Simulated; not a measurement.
# C2Cl2O4Pb2, r2SCAN: a self-consistent calculation at fixed positions

Program: an electronic-structure code (development build), plane waves with its own PAW datasets. The cell is disordered. It was generated, and needn't be a real material.

## Input

Lengths are in Å, energies in eV and positions fractional. Keys for the starting density, mixing and convergence are left out.

```yaml
crystal:
  lattice:
    - [5.605548, -0.925657, -1.039596]
    - [1.271061, 5.281709, -0.21579]
    - [-0.134792, -0.32289, 5.942537]
  atoms:
    - { symbol: C, position: [0.335459, 0.797029, 0.221748] }
    - { symbol: C, position: [0.225436, 0.214079, 0.287611] }
    - { symbol: Cl, position: [0.716778, 0.606505, 0.63882] }
    - { symbol: Cl, position: [0.948351, 0.591432, 0.200351] }
    - { symbol: O, position: [0.104217, 0.411991, 0.597709] }
    - { symbol: O, position: [0.100298, 0.788156, 0.792274] }
    - { symbol: O, position: [0.507495, 0.853815, 0.912937] }
    - { symbol: O, position: [0.291896, 0.009309, 0.608684] }
    - { symbol: Pb, position: [0.480028, 0.360343, 0.961511] }
    - { symbol: Pb, position: [0.756848, 0.076772, 0.426648] }
kpoints:
  mp_grid: { grid: [3, 4, 3], shift: [0.5, 0.5, 0.0] }
magnetization:
  spin_polarized: false
scf:
  occupations: { method: fermi_dirac }
  lower_state_search: "off"
hamiltonian:
  pseudopotentials: { kind: paw }
  xc: r2scan
basis:
  ecutwfc: 500
```

## Result

- Free energy: -28759.8516 eV per cell, -2875.9852 eV per atom (its zero depends on the PAW datasets)
- Energy extrapolated to zero smearing: -28759.7080 eV per cell
- Valence electrons: 74
- k-points at the start of the run: 18
- Spin: not polarised

Electrons near each atom are the smooth valence density's integral over a sphere (radii in Å: C 1.06, Cl 1.28, O 0.95, Pb 1.40). The spheres may overlap, only waves up to 11 Å⁻¹ are summed, and the values aren't ionic charges.

| Atom | Electrons |
|---|---|
| C 1 | 2.89 |
| C 2 | 2.96 |
| Cl 3 | 6.06 |
| Cl 4 | 6.10 |
| O 5 | 5.25 |
| O 6 | 5.18 |
| O 7 | 5.29 |
| O 8 | 5.23 |
| Pb 9 | 11.70 |
| Pb 10 | 11.68 |

Long-wave Fourier components of the smooth valence density, as its integral over the cell times exp(-iG·r), in electrons:

| h k l | d, Å | Re | Im |
|---|---|---|---|
| 0 0 1 | 5.820 | -3.90 | 5.00 |
| 1 0 0 | 5.657 | -5.65 | -0.68 |
| 0 1 0 | 5.401 | 0.59 | -0.47 |
| 1 0 -1 | 4.498 | -19.0 | -2.61 |
| 0 1 -1 | 4.137 | -4.49 | 6.20 |
| 1 1 0 | 4.031 | -3.76 | 4.99 |
| 0 1 1 | 3.802 | -14.1 | 2.03 |
| 1 -1 0 | 3.792 | -3.84 | -4.72 |
| 1 0 1 | 3.724 | -7.76 | -8.89 |
| 1 1 -1 | 3.667 | 0.37 | 3.37 |
| 1 -1 -1 | 3.278 | -1.71 | -11.9 |
| 1 -1 1 | 3.086 | 10.4 | -5.94 |
| 1 1 1 | 3.046 | 7.95 | 3.53 |
| 0 0 2 | 2.910 | 4.52 | 1.89 |

This state isn't known to be the ground state.
